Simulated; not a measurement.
# Ge4Mn12C3, a composed functional: a self-consistent calculation at fixed positions

Program: an electronic-structure code (development build), plane waves with its own PAW datasets. The cell is a crystal's, with a point defect. It was generated, and needn't be a real material.

## Input

Lengths are in Å, energies in eV and positions fractional. Keys for the starting density, mixing and convergence are left out.

```yaml
crystal:
  lattice:
    - [-2.811444, 2.808532, 4.049546]
    - [5.573759, -0.08293, 0.022541]
    - [2.645583, 8.293475, -4.072045]
  atoms:
    - { symbol: Ge, position: [0.139168, 0.247211, 0.629737] }
    - { symbol: Ge, position: [0.620237, 0.242676, 0.120292] }
    - { symbol: Ge, position: [0.379594, 0.747295, 0.873807] }
    - { symbol: Ge, position: [0.886586, 0.772499, 0.362762] }
    - { symbol: Mn, position: [0.366376, 0.218823, 0.340801] }
    - { symbol: Mn, position: [0.892768, 0.21811, 0.858203] }
    - { symbol: Mn, position: [0.082696, 0.293153, 0.085012] }
    - { symbol: Mn, position: [0.61931, 0.315086, 0.586857] }
    - { symbol: Mn, position: [0.105454, 0.76865, 0.146826] }
    - { symbol: Mn, position: [0.643844, 0.801359, 0.642513] }
    - { symbol: Mn, position: [0.391645, 0.665633, 0.39735] }
    - { symbol: Mn, position: [0.930268, 0.715026, 0.887542] }
    - { symbol: C, position: [0.990505, 1.0e-05, 0.989884] }
    - { symbol: C, position: [0.224905, 0.499882, 0.263867] }
    - { symbol: C, position: [0.748734, 0.515235, 0.743157] }
    - { symbol: Mn, position: [0.383737, 0.254289, 0.8608] }
    - { symbol: Mn, position: [0.860292, 0.251772, 0.373235] }
    - { symbol: Mn, position: [0.13257, 0.772359, 0.620519] }
    - { symbol: Mn, position: [0.644784, 0.746343, 0.126706] }
kpoints:
  mp_grid: { grid: [4, 4, 2], shift: [0.0, 0.0, 0.0] }
magnetization:
  spin_polarized: false
scf:
  occupations: { method: fermi_dirac }
  lower_state_search: "off"
hamiltonian:
  pseudopotentials: { kind: paw }
  xc:
    exchange: { pbe: { weight: 1.0, kappa: 0.729, mu: 0.2053 } }
    correlation: pbesol
basis:
  ecutwfc: 420
```

## Result

- Free energy: -64688.8619 eV per cell, -3404.6769 eV per atom (its zero depends on the PAW datasets)
- Energy extrapolated to zero smearing: -64688.2138 eV per cell
- Valence electrons: 248
- k-points at the start of the run: 20
- Spin: not polarised

Electrons near each atom are the smooth valence density's integral over a sphere (radii in Å: Ge 1.40, Mn 1.40, C 1.06). The spheres may overlap, only waves up to 11 Å⁻¹ are summed, and the values aren't ionic charges.

| Atom | Electrons |
|---|---|
| Ge 1 | 13.02 |
| Ge 2 | 12.94 |
| Ge 3 | 12.99 |
| Ge 4 | 13.05 |
| Mn 5 | 14.56 |
| Mn 6 | 14.99 |
| Mn 7 | 14.87 |
| Mn 8 | 14.57 |
| Mn 9 | 14.84 |
| Mn 10 | 14.57 |
| Mn 11 | 14.94 |
| Mn 12 | 14.97 |
| C 13 | 4.23 |
| C 14 | 4.09 |
| C 15 | 4.00 |
| Mn 16 | 14.73 |
| Mn 17 | 14.57 |
| Mn 18 | 14.42 |
| Mn 19 | 14.67 |

Long-wave Fourier components of the smooth valence density, as its integral over the cell times exp(-iG·r), in electrons:

| h k l | d, Å | Re | Im |
|---|---|---|---|
| 0 0 1 | 9.184 | 3.76 | 0.21 |
| 1 0 0 | 4.864 | 9.50 | 1.21 |
| 1 -1 0 | 4.802 | 7.65 | -1.73 |
| 0 1 1 | 4.717 | 4.03 | 2.66 |
| 0 1 0 | 4.614 | -7.08 | -0.71 |
| 0 0 2 | 4.592 | -3.87 | 2.12 |
| 1 -1 -1 | 4.579 | -3.09 | 0.90 |
| 1 0 1 | 4.575 | 12.8 | 0.36 |
| 1 0 -1 | 4.066 | 11.5 | -0.19 |
| 1 -1 1 | 3.992 | 0.70 | 2.57 |
| 0 1 2 | 3.874 | 7.08 | -6.69 |
| 0 1 -1 | 3.708 | 3.63 | -2.88 |
| 1 -1 -2 | 3.634 | 1.76 | 5.33 |
| 1 0 2 | 3.604 | 9.28 | 2.44 |

This state isn't known to be the ground state.
